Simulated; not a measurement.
# O6W2, r2SCAN: a self-consistent calculation at fixed positions

Program: an electronic-structure code (development build), plane waves with its own PAW datasets. The cell is strained, with displaced atoms. It was generated, and needn't be a real material.

## Input

Lengths are in Å, energies in eV and positions fractional. Keys for the starting density, mixing and convergence are left out.

```yaml
crystal:
  lattice:
    - [5.57450656, 0.02382416, -0.05988154]
    - [0.02382416, 5.58026893, 0.03686078]
    - [-0.04034839, 0.02483692, 3.68545728]
  atoms:
    - { symbol: O, position: [0.25030562, 0.25003878, 0.49037179] }
    - { symbol: O, position: [0.74695484, 0.74857409, 0.51980493] }
    - { symbol: W, position: [0.24845609, 0.24930231, 0.93004545], spin: 1.0 }
    - { symbol: W, position: [0.75477037, 0.75188606, 0.07189801], spin: 1.0 }
    - { symbol: O, position: [0.99701284, 0.00181248, 0.0102072] }
    - { symbol: O, position: [0.50013127, 0.00201365, 0.00621062] }
    - { symbol: O, position: [0.50206743, 0.50229896, 0.99087053] }
    - { symbol: O, position: [0.00188101, 0.50175054, 0.00116941] }
kpoints:
  mp_grid: { grid: [3, 3, 5], shift: [0.0, 0.0, 0.5] }
magnetization:
  spin_polarized: true
scf:
  occupations: { method: gaussian, width: 0.0622 }
hamiltonian:
  pseudopotentials: { kind: paw }
  xc: r2scan
basis:
  ecutwfc: 500
```

## Result

- Free energy: -24206.9432 eV per cell, -3025.8679 eV per atom (its zero depends on the PAW datasets)
- Energy extrapolated to zero smearing: -24206.9432 eV per cell
- Valence electrons: 64
- k-points at the start of the run: 23
- Spin: collinear, with every site's spin moment under 0.01 μB

Electrons near each atom are the smooth valence density's integral over a sphere (radii in Å: O 0.95, W 1.40). The spheres may overlap, only waves up to 11 Å⁻¹ are summed, and the values aren't ionic charges.

| Atom | Electrons |
|---|---|
| O 1 | 6.05 |
| O 2 | 6.01 |
| W 3 | 13.61 |
| W 4 | 13.53 |
| O 5 | 5.74 |
| O 6 | 5.74 |
| O 7 | 5.71 |
| O 8 | 5.74 |

Long-wave Fourier components of the smooth valence density, as the integral over the cell of the density times exp(-iG·r), in electrons:

| h k l | d, Å | Re | Im |
|---|---|---|---|
| 0 1 0 | 5.580 | 0.11 | 0.02 |
| 1 0 0 | 5.573 | 0.29 | 0.12 |
| 1 1 0 | 3.961 | -28.0 | 0.21 |
| 1 -1 0 | 3.926 | 27.9 | 0.03 |
| 0 0 1 | 3.685 | 25.5 | -0.04 |
| 1 0 -1 | 3.105 | -5.19 | 0.56 |
| 0 1 1 | 3.094 | 5.66 | -0.75 |
| 0 1 -1 | 3.056 | -5.31 | 0.71 |
| 1 0 1 | 3.043 | 5.79 | -0.42 |
| 0 2 0 | 2.790 | -4.43 | -0.40 |
| 2 0 0 | 2.787 | -4.41 | 0.07 |
| 1 -1 -1 | 2.721 | 3.02 | -0.40 |
| 1 1 -1 | 2.706 | -3.14 | 0.38 |
| 1 1 1 | 2.690 | -2.75 | 0.29 |

This state isn't known to be the ground state.
